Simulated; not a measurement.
# Si16C15Be, r2SCAN: a self-consistent calculation at fixed positions

Program: an electronic-structure code (development build), plane waves with its own PAW datasets. The cell is a crystal's, with a point defect. It was generated, and needn't be a real material.

## Input

Lengths are in Å, energies in eV and positions fractional. Keys for the starting density, mixing and convergence are left out.

```yaml
crystal:
  lattice:
    - [6.25160839, 0.0, 0.0]
    - [-3.1258042, 5.41405168, 0.0]
    - [0.0, 0.0, 10.09634755]
  atoms:
    - { symbol: Si, position: [0.166666667, 0.833333333, 0.0] }
    - { symbol: Si, position: [0.166666667, 0.833333333, 0.5] }
    - { symbol: Si, position: [0.166666667, 0.333333333, 0.0] }
    - { symbol: Si, position: [0.166666667, 0.333333333, 0.5] }
    - { symbol: Si, position: [0.666666667, 0.833333333, 0.0] }
    - { symbol: Si, position: [0.666666667, 0.833333333, 0.5] }
    - { symbol: Si, position: [0.666666667, 0.333333333, 0.0] }
    - { symbol: Si, position: [0.666666667, 0.333333333, 0.5] }
    - { symbol: Si, position: [0.333333333, 0.666666667, 0.25] }
    - { symbol: Si, position: [0.333333333, 0.666666667, 0.75] }
    - { symbol: Si, position: [0.333333333, 0.166666667, 0.25] }
    - { symbol: Si, position: [0.333333333, 0.166666667, 0.75] }
    - { symbol: Si, position: [0.833333333, 0.666666667, 0.25] }
    - { symbol: Si, position: [0.833333333, 0.666666667, 0.75] }
    - { symbol: Si, position: [0.833333333, 0.166666667, 0.25] }
    - { symbol: Si, position: [0.833333333, 0.166666667, 0.75] }
    - { symbol: C, position: [0.166666667, 0.833333333, 0.1895] }
    - { symbol: C, position: [0.166666667, 0.833333333, 0.6895] }
    - { symbol: C, position: [0.166666667, 0.333333333, 0.1895] }
    - { symbol: C, position: [0.166666667, 0.333333333, 0.6895] }
    - { symbol: C, position: [0.666666667, 0.833333333, 0.1895] }
    - { symbol: C, position: [0.666666667, 0.833333333, 0.6895] }
    - { symbol: C, position: [0.666666667, 0.333333333, 0.1895] }
    - { symbol: C, position: [0.666666667, 0.333333333, 0.6895] }
    - { symbol: C, position: [0.333333333, 0.666666667, 0.4395] }
    - { symbol: C, position: [0.333333333, 0.666666667, 0.9395] }
    - { symbol: C, position: [0.333333333, 0.166666667, 0.4395] }
    - { symbol: C, position: [0.333333333, 0.166666667, 0.9395] }
    - { symbol: C, position: [0.833333333, 0.666666667, 0.4395] }
    - { symbol: C, position: [0.833333333, 0.666666667, 0.9395] }
    - { symbol: C, position: [0.833333333, 0.166666667, 0.4395] }
    - { symbol: Be, position: [0.833333333, 0.166666667, 0.9395], spin: 1.0 }
kpoints:
  mp_grid: { grid: [4, 4, 2], shift: [0.0, 0.0, 0.0] }
magnetization:
  spin_polarized: true
scf:
  occupations: { method: fermi_dirac, width: 0.0408 }
hamiltonian:
  pseudopotentials: { kind: paw }
  xc: r2scan
basis:
  ecutwfc: 500
total_charge: -1
```

## Result

- Free energy: -14086.5231 eV per cell, -440.2038 eV per atom (its zero depends on the PAW datasets)
- Energy extrapolated to zero smearing: -14086.5191 eV per cell
- Valence electrons: 127
- k-points at the start of the run: 8
- Spin: collinear, with every site's spin moment under 0.01 μB

Electrons near each atom are the smooth valence density's integral over a sphere (radii in Å: Si 1.40, C 1.06, Be 1.31). The spheres may overlap, only waves up to 11 Å⁻¹ are summed, and the values aren't ionic charges.

| Atom | Electrons |
|---|---|
| Si 1 | 4.40 |
| Si 2 | 4.41 |
| Si 3 | 4.35 |
| Si 4 | 4.42 |
| Si 5 | 4.35 |
| Si 6 | 4.42 |
| Si 7 | 4.35 |
| Si 8 | 4.42 |
| Si 9 | 4.42 |
| Si 10 | 4.40 |
| Si 11 | 4.42 |
| Si 12 | 4.40 |
| Si 13 | 4.42 |
| Si 14 | 4.40 |
| Si 15 | 4.40 |
| Si 16 | 4.39 |
| C 17 | 4.25 |
| C 18 | 4.25 |
| C 19 | 4.24 |
| C 20 | 4.24 |
| C 21 | 4.24 |
| C 22 | 4.24 |
| C 23 | 4.24 |
| C 24 | 4.24 |
| C 25 | 4.25 |
| C 26 | 4.22 |
| C 27 | 4.25 |
| C 28 | 4.22 |
| C 29 | 4.25 |
| C 30 | 4.22 |
| C 31 | 4.25 |
| Be 32 | 3.58 |

Long-wave Fourier components of the smooth valence density, as its integral over the cell times exp(-iG·r), in electrons:

| h k l | d, Å | Re | Im |
|---|---|---|---|
| 0 0 1 | 10.096 | -1.71 | -0.68 |
| 0 1 0 | 5.414 | -0.90 | 1.46 |
| 1 0 0 | 5.414 | -0.90 | -1.46 |
| 1 -1 0 | 5.414 | 0.90 | -1.46 |
| 0 0 2 | 5.048 | -1.25 | -1.22 |
| 0 1 1 | 4.771 | -1.31 | 1.07 |
| 0 1 -1 | 4.771 | -0.27 | 1.66 |
| 1 0 1 | 4.771 | -0.27 | -1.66 |
| 1 0 -1 | 4.771 | -1.31 | -1.07 |
| 1 -1 1 | 4.771 | 1.31 | -1.07 |
| 1 -1 -1 | 4.771 | 0.27 | -1.66 |
| 0 1 2 | 3.692 | -1.60 | 0.52 |
| 0 1 -2 | 3.692 | 0.39 | 1.61 |
| 1 0 2 | 3.692 | 0.39 | -1.61 |

This state isn't known to be the ground state.
